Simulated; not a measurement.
# Se2SbTl, PBE: a self-consistent calculation at fixed positions

Program: an electronic-structure code (development build), plane waves with its own PAW datasets. The cell is a known structure type with other elements put in, then strained and with its atoms displaced. It was generated, and needn't be a real material.

## Input

Lengths are in Å, energies in eV and positions fractional. Keys for the starting density, mixing and convergence are left out.

```yaml
crystal:
  lattice:
    - [2.135795, 3.709734, -0.046434]
    - [-2.144021, 3.714483, -0.008518]
    - [-0.063817, -2.530429, 7.456516]
  atoms:
    - { symbol: Se, position: [0.204186, 0.326854, 0.741769] }
    - { symbol: Se, position: [0.763121, 0.744248, 0.248539] }
    - { symbol: Sb, position: [0.463922, 0.473556, 0.503825] }
    - { symbol: Tl, position: [0.123705, 0.905181, 0.010183] }
kpoints:
  mp_grid: { grid: [5, 5, 3], shift: [0.0, 0.5, 0.5] }
magnetization:
  spin_polarized: false
scf:
  occupations: { method: fermi_dirac }
  lower_state_search: "off"
hamiltonian:
  pseudopotentials: { kind: paw }
  xc: pbe
basis:
  ecutwfc: 420
```

## Result

- Free energy: -28867.4695 eV per cell, -7216.8674 eV per atom (its zero depends on the PAW datasets)
- Energy extrapolated to zero smearing: -28867.4660 eV per cell
- Valence electrons: 60
- k-points at the start of the run: 38
- Spin: not polarised

Electrons near each atom are the smooth valence density's integral over a sphere (radii in Å: Se 1.40, Sb 1.40, Tl 1.40). The spheres may overlap, only waves up to 11 Å⁻¹ are summed, and the values aren't ionic charges.

| Atom | Electrons |
|---|---|
| Se 1 | 14.92 |
| Se 2 | 14.91 |
| Sb 3 | 12.78 |
| Tl 4 | 11.27 |

Long-wave Fourier components of the smooth valence density, as its integral over the cell times exp(-iG·r), in electrons:

| h k l | d, Å | Re | Im |
|---|---|---|---|
| 0 0 1 | 7.437 | -2.57 | -0.45 |
| 0 0 2 | 3.718 | -5.99 | -3.05 |
| 1 1 -1 | 3.670 | 1.30 | -5.38 |
| 0 1 0 | 3.666 | -9.18 | 4.37 |
| 1 0 0 | 3.640 | 0.52 | -7.52 |
| 1 0 -1 | 3.539 | -7.85 | -4.51 |
| 0 1 -1 | 3.513 | -6.12 | 12.5 |
| 1 1 0 | 3.506 | -6.60 | 5.17 |
| 1 1 -2 | 3.112 | 37.1 | -0.59 |
| 0 1 1 | 3.101 | 36.3 | 0.71 |
| 1 0 1 | 3.053 | 34.8 | -0.58 |
| 1 0 -2 | 2.882 | -5.89 | -6.41 |
| 0 1 -2 | 2.842 | 2.67 | 0.74 |
| 1 1 1 | 2.833 | -2.64 | -4.50 |

This state isn't known to be the ground state.
